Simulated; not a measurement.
# Rh3In3Gd3, r2SCAN: a self-consistent calculation at fixed positions

Program: an electronic-structure code (development build), plane waves with its own PAW datasets. The cell is a crystal's, with a point defect. It was generated, and needn't be a real material.

## Input

Lengths are in Å, energies in eV and positions fractional. Keys for the starting density, mixing and convergence are left out.

```yaml
crystal:
  lattice:
    - [7.589874, -0.054562, 0.073713]
    - [-3.842189, 6.681867, -0.056182]
    - [0.038695, -0.011714, 4.022733]
  atoms:
    - { symbol: Rh, position: [0.317625, 0.640721, 0.029147] }
    - { symbol: In, position: [0.670516, 0.325712, 0.9661] }
    - { symbol: Rh, position: [0.013656, 0.017507, 0.543649] }
    - { symbol: In, position: [0.242532, 0.002742, 0.003417] }
    - { symbol: Rh, position: [0.741604, 0.742031, 0.026085] }
    - { symbol: In, position: [0.968735, 0.206585, 0.023168] }
    - { symbol: Gd, position: [0.598664, 0.017528, 0.531471] }
    - { symbol: Gd, position: [0.425195, 0.401615, 0.499504] }
    - { symbol: Gd, position: [0.060578, 0.604775, 0.476929] }
kpoints:
  mp_grid: { grid: [3, 3, 5], shift: [0.5, 0.5, 0.5] }
magnetization:
  spin_polarized: false
scf:
  occupations: { method: fermi_dirac }
  lower_state_search: standard
hamiltonian:
  pseudopotentials: { kind: paw }
  xc: r2scan
basis:
  ecutwfc: 500
```

## Result

- Free energy: -64099.5940 eV per cell, -7122.1771 eV per atom (its zero depends on the PAW datasets)
- Energy extrapolated to zero smearing: -64099.3340 eV per cell
- Valence electrons: 144
- k-points at the start of the run: 23
- Spin: not polarised

Electrons near each atom are the smooth valence density's integral over a sphere (radii in Å: Rh 1.40, In 1.40, Gd 1.40). The spheres may overlap, only waves up to 11 Å⁻¹ are summed, and the values aren't ionic charges.

| Atom | Electrons |
|---|---|
| Rh 1 | 16.29 |
| In 2 | 11.77 |
| Rh 3 | 16.35 |
| In 4 | 11.62 |
| Rh 5 | 15.99 |
| In 6 | 11.68 |
| Gd 7 | 15.90 |
| Gd 8 | 15.86 |
| Gd 9 | 15.93 |

Long-wave Fourier components of the smooth valence density, as the integral over the cell of the density times exp(-iG·r), in electrons:

| h k l | d, Å | Re | Im |
|---|---|---|---|
| 0 1 0 | 6.654 | 4.39 | 3.04 |
| 1 -1 0 | 6.633 | 5.88 | 5.80 |
| 1 0 0 | 6.552 | 2.23 | -2.93 |
| 0 0 1 | 4.022 | 2.61 | 0.10 |
| 1 -2 0 | 3.854 | 12.6 | 2.78 |
| 1 1 0 | 3.806 | 15.7 | 12.7 |
| 2 -1 0 | 3.794 | 4.70 | 5.56 |
| 1 -1 1 | 3.470 | 3.96 | 3.43 |
| 0 1 -1 | 3.451 | -11.1 | 0.56 |
| 1 0 1 | 3.449 | -6.57 | 4.15 |
| 0 1 1 | 3.434 | 0.41 | 14.6 |
| 1 -1 -1 | 3.410 | -1.77 | 1.92 |
| 1 0 -1 | 3.407 | -0.02 | 6.58 |
| 0 2 0 | 3.327 | 11.6 | -16.0 |

This state isn't known to be the ground state. Spin polarisation was switched off, and a magnetic state may lie much lower.
